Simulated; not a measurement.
# Sn3Sr2Cu2, PBE: a self-consistent calculation at fixed positions

Program: an electronic-structure code (development build), plane waves with its own PAW datasets. The cell is a crystal's, with a point defect. It was generated, and needn't be a real material.

## Input

Lengths are in Å, energies in eV and positions fractional. Keys for the starting density, mixing and convergence are left out.

```yaml
crystal:
  lattice:
    - [4.590242, 0.028111, 0.033993]
    - [2.234993, -9.878732, -0.109846]
    - [-0.033621, -0.058652, -4.551151]
  atoms:
    - { symbol: Sn, position: [0.054432, 0.911887, 0.741043] }
    - { symbol: Sr, position: [0.391582, 0.211669, 0.735143] }
    - { symbol: Sr, position: [0.609643, 0.780448, 0.237341] }
    - { symbol: Sn, position: [0.745685, 0.498398, 0.753089] }
    - { symbol: Sn, position: [0.230936, 0.495555, 0.247432] }
    - { symbol: Cu, position: [0.176771, 0.654996, 0.75012] }
    - { symbol: Cu, position: [0.823536, 0.342644, 0.250701] }
kpoints:
  mp_grid: { grid: [4, 2, 4], shift: [0.0, 0.5, 0.0] }
magnetization:
  spin_polarized: false
scf:
  occupations: { method: fermi_dirac }
  lower_state_search: "off"
hamiltonian:
  pseudopotentials: { kind: paw }
  xc: pbe
basis:
  ecutwfc: 420
```

## Result

- Free energy: -38413.2305 eV per cell, -5487.6044 eV per atom (its zero depends on the PAW datasets)
- Energy extrapolated to zero smearing: -38413.1580 eV per cell
- Valence electrons: 100
- k-points at the start of the run: 16
- Spin: not polarised

Electrons near each atom are the smooth valence density's integral over a sphere (radii in Å: Sn 1.40, Sr 1.40, Cu 1.40). The spheres may overlap, only waves up to 11 Å⁻¹ are summed, and the values aren't ionic charges.

| Atom | Electrons |
|---|---|
| Sn 1 | 12.23 |
| Sr 2 | 7.95 |
| Sr 3 | 8.00 |
| Sn 4 | 12.28 |
| Sn 5 | 12.28 |
| Cu 6 | 18.52 |
| Cu 7 | 18.38 |

Long-wave Fourier components of the smooth valence density, as its integral over the cell times exp(-iG·r), in electrons:

| h k l | d, Å | Re | Im |
|---|---|---|---|
| 0 1 0 | 9.890 | -31.8 | 6.43 |
| 0 2 0 | 4.945 | 1.41 | 10.1 |
| 0 0 1 | 4.550 | -0.39 | 10.8 |
| 1 0 0 | 4.483 | 15.8 | -3.46 |
| 1 1 0 | 4.459 | 15.6 | 1.98 |
| 0 1 1 | 4.174 | -21.5 | 9.70 |
| 0 1 -1 | 4.094 | 19.8 | -7.96 |
| 1 -1 0 | 3.788 | -21.0 | -7.41 |
| 1 2 0 | 3.746 | -18.4 | 6.51 |
| 0 2 1 | 3.392 | 25.2 | 4.55 |
| 0 2 -1 | 3.306 | -24.6 | -4.73 |
| 0 3 0 | 3.297 | 5.52 | 7.82 |
| 1 0 -1 | 3.226 | -19.2 | -6.05 |
| 1 1 -1 | 3.198 | 16.3 | -10.2 |

This state isn't known to be the ground state.
